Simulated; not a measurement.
# Mn4Ge4, PBE: a self-consistent calculation at fixed positions

Program: an electronic-structure code (development build), plane waves with its own PAW datasets. The cell is a known structure type with other elements put in, then strained and with its atoms displaced. It was generated, and needn't be a real material.

## Input

Lengths are in Å, energies in eV and positions fractional. Keys for the starting density, mixing and convergence are left out.

```yaml
crystal:
  lattice:
    - [4.811853, -0.104344, 0.121365]
    - [-0.104344, 4.526893, -0.044047]
    - [0.121365, -0.044047, 4.720467]
  atoms:
    - { symbol: Mn, position: [0.096207, 0.160666, 0.158697] }
    - { symbol: Mn, position: [0.373984, 0.846648, 0.614377] }
    - { symbol: Mn, position: [0.681009, 0.322026, 0.843591] }
    - { symbol: Mn, position: [0.86017, 0.636274, 0.365875] }
    - { symbol: Ge, position: [0.86478, 0.81664, 0.837988] }
    - { symbol: Ge, position: [0.662263, 0.201106, 0.364507] }
    - { symbol: Ge, position: [0.370556, 0.643519, 0.159513] }
    - { symbol: Ge, position: [0.16894, 0.29711, 0.593785] }
kpoints:
  mp_grid: { grid: [4, 4, 4], shift: [0.0, 0.0, 0.5] }
magnetization:
  spin_polarized: false
scf:
  occupations: { method: fermi_dirac }
  lower_state_search: "off"
hamiltonian:
  pseudopotentials: { kind: paw }
  xc: pbe
basis:
  ecutwfc: 420
```

## Result

- Free energy: -32773.2596 eV per cell, -4096.6575 eV per atom (its zero depends on the PAW datasets)
- Energy extrapolated to zero smearing: -32773.0763 eV per cell
- Valence electrons: 116
- k-points at the start of the run: 32
- Spin: not polarised

Electrons near each atom are the smooth valence density's integral over a sphere (radii in Å: Mn 1.40, Ge 1.40). The spheres may overlap, only waves up to 11 Å⁻¹ are summed, and the values aren't ionic charges.

| Atom | Electrons |
|---|---|
| Mn 1 | 15.12 |
| Mn 2 | 14.96 |
| Mn 3 | 14.97 |
| Mn 4 | 15.13 |
| Ge 5 | 13.43 |
| Ge 6 | 13.82 |
| Ge 7 | 13.31 |
| Ge 8 | 13.60 |

Long-wave Fourier components of the smooth valence density, as its integral over the cell times exp(-iG·r), in electrons:

| h k l | d, Å | Re | Im |
|---|---|---|---|
| 1 0 0 | 4.804 | 3.64 | 5.19 |
| 0 0 1 | 4.715 | -9.17 | -3.45 |
| 0 1 0 | 4.523 | -2.22 | -4.61 |
| 1 0 1 | 3.453 | -0.70 | 0.61 |
| 1 -1 0 | 3.368 | -0.55 | -1.31 |
| 0 1 -1 | 3.293 | 2.20 | -4.79 |
| 1 0 -1 | 3.284 | 6.07 | 7.63 |
| 0 1 1 | 3.236 | -2.63 | 6.14 |
| 1 1 0 | 3.223 | 4.09 | -8.44 |
| 1 -1 1 | 2.805 | 18.4 | 0.91 |
| 1 1 1 | 2.688 | 13.2 | -0.37 |
| 1 -1 -1 | 2.680 | 6.10 | 4.01 |
| 1 1 -1 | 2.635 | 19.7 | 6.32 |
| 2 0 0 | 2.402 | -14.1 | 4.63 |

This state isn't known to be the ground state.
